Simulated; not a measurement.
# Cr10Gd2, PBE +U: a self-consistent calculation at fixed positions

Program: an electronic-structure code (development build), plane waves with its own PAW datasets. The cell is a known structure type with other elements put in, at an estimated volume. It was generated, and needn't be a real material.

## Input

Lengths are in Å, energies in eV and positions fractional. Keys for the starting density, mixing and convergence are left out.

```yaml
crystal:
  lattice:
    - [0.0, 8.57711515, 0.0]
    - [4.95200557, 0.0, 0.0]
    - [0.0, 0.0, 4.13673667]
  atoms:
    - { symbol: Cr, position: [0.0, 0.5, 0.5], spin: 3.0 }
    - { symbol: Cr, position: [0.5, 0.0, 0.5], spin: 3.0 }
    - { symbol: Cr, position: [0.25, 0.25, 0.5], spin: 3.0 }
    - { symbol: Cr, position: [0.75, 0.75, 0.5], spin: 3.0 }
    - { symbol: Cr, position: [0.25, 0.75, 0.5], spin: 3.0 }
    - { symbol: Cr, position: [0.75, 0.25, 0.5], spin: 3.0 }
    - { symbol: Cr, position: [0.33335, 0.99995, 0.0], spin: 3.0 }
    - { symbol: Cr, position: [0.83335, 0.49995, 0.0], spin: 3.0 }
    - { symbol: Cr, position: [0.16665, 0.49995, 0.0], spin: 3.0 }
    - { symbol: Cr, position: [0.66665, 0.99995, 0.0], spin: 3.0 }
    - { symbol: Gd, position: [0.0, 0.0, 0.0], spin: 7.0 }
    - { symbol: Gd, position: [0.5, 0.5, 0.0], spin: 7.0 }
kpoints:
  mp_grid: { grid: [2, 4, 4], shift: [0.5, 0.5, 0.5] }
magnetization:
  spin_polarized: true
scf:
  occupations: { method: fermi_dirac, width: 0.0955 }
  lower_state_search: full
hamiltonian:
  pseudopotentials: { kind: paw }
  xc: pbe
  hubbard:
    projectors: all-electron-ortho-atomic
    sites:
      - { species: Cr, l: d, u_eff: 1.16 }
      - { species: Gd, l: f, u_eff: 2.57 }
basis:
  ecutwfc: 420
```

## Result

- Free energy: -52424.2472 eV per cell, -4368.6873 eV per atom (its zero depends on the PAW datasets)
- Energy extrapolated to zero smearing: -52424.0737 eV per cell
- Valence electrons: 176
- k-points at the start of the run: 16 (the crystal's symmetry wasn't imposed)
- Spin: collinear
- Total spin moment of the cell: about 0.0 μB

Electrons near each atom are the smooth valence density's integral over a sphere (radii in Å: Cr 1.40, Gd 1.40). The spheres may overlap, only waves up to 11 Å⁻¹ are summed, and the values aren't ionic charges. The spin moments are the program's own, from other spheres that don't overlap.

| Atom | Electrons | Spin moment, μB |
|---|---|---|
| Cr 1 | 13.82 | 2.32 |
| Cr 2 | 13.82 | -2.32 |
| Cr 3 | 13.83 | -2.25 |
| Cr 4 | 13.83 | 2.25 |
| Cr 5 | 13.83 | 2.25 |
| Cr 6 | 13.83 | -2.25 |
| Cr 7 | 13.78 | 2.35 |
| Cr 8 | 13.78 | -2.35 |
| Cr 9 | 13.78 | -2.35 |
| Cr 10 | 13.78 | 2.35 |
| Gd 11 | 15.96 | -7.05 |
| Gd 12 | 15.96 | 7.05 |

Long-wave Fourier components of the smooth valence density, as its integral over the cell times exp(-iG·r), in electrons:

| h k l | d, Å | Re | Im |
|---|---|---|---|
| 1 1 0 | 4.289 | -18.7 | -0.02 |
| 1 -1 0 | 4.289 | -18.7 | 0.02 |
| 2 0 0 | 4.289 | -18.7 | 0.00 |
| 0 0 1 | 4.137 | 3.87 | 0.00 |
| 1 1 1 | 2.977 | 20.7 | 0.11 |
| 1 1 -1 | 2.977 | 20.7 | 0.11 |
| 1 -1 1 | 2.977 | 20.7 | -0.11 |
| 1 -1 -1 | 2.977 | 20.7 | -0.11 |
| 2 0 1 | 2.977 | 20.7 | 0.00 |
| 2 0 -1 | 2.977 | 20.7 | 0.00 |
| 0 2 0 | 2.476 | 33.5 | -0.13 |
| 3 1 0 | 2.476 | 33.5 | -0.10 |
| 3 -1 0 | 2.476 | 33.5 | 0.10 |
| 2 2 0 | 2.144 | 42.7 | 0.15 |

This state isn't known to be the ground state.
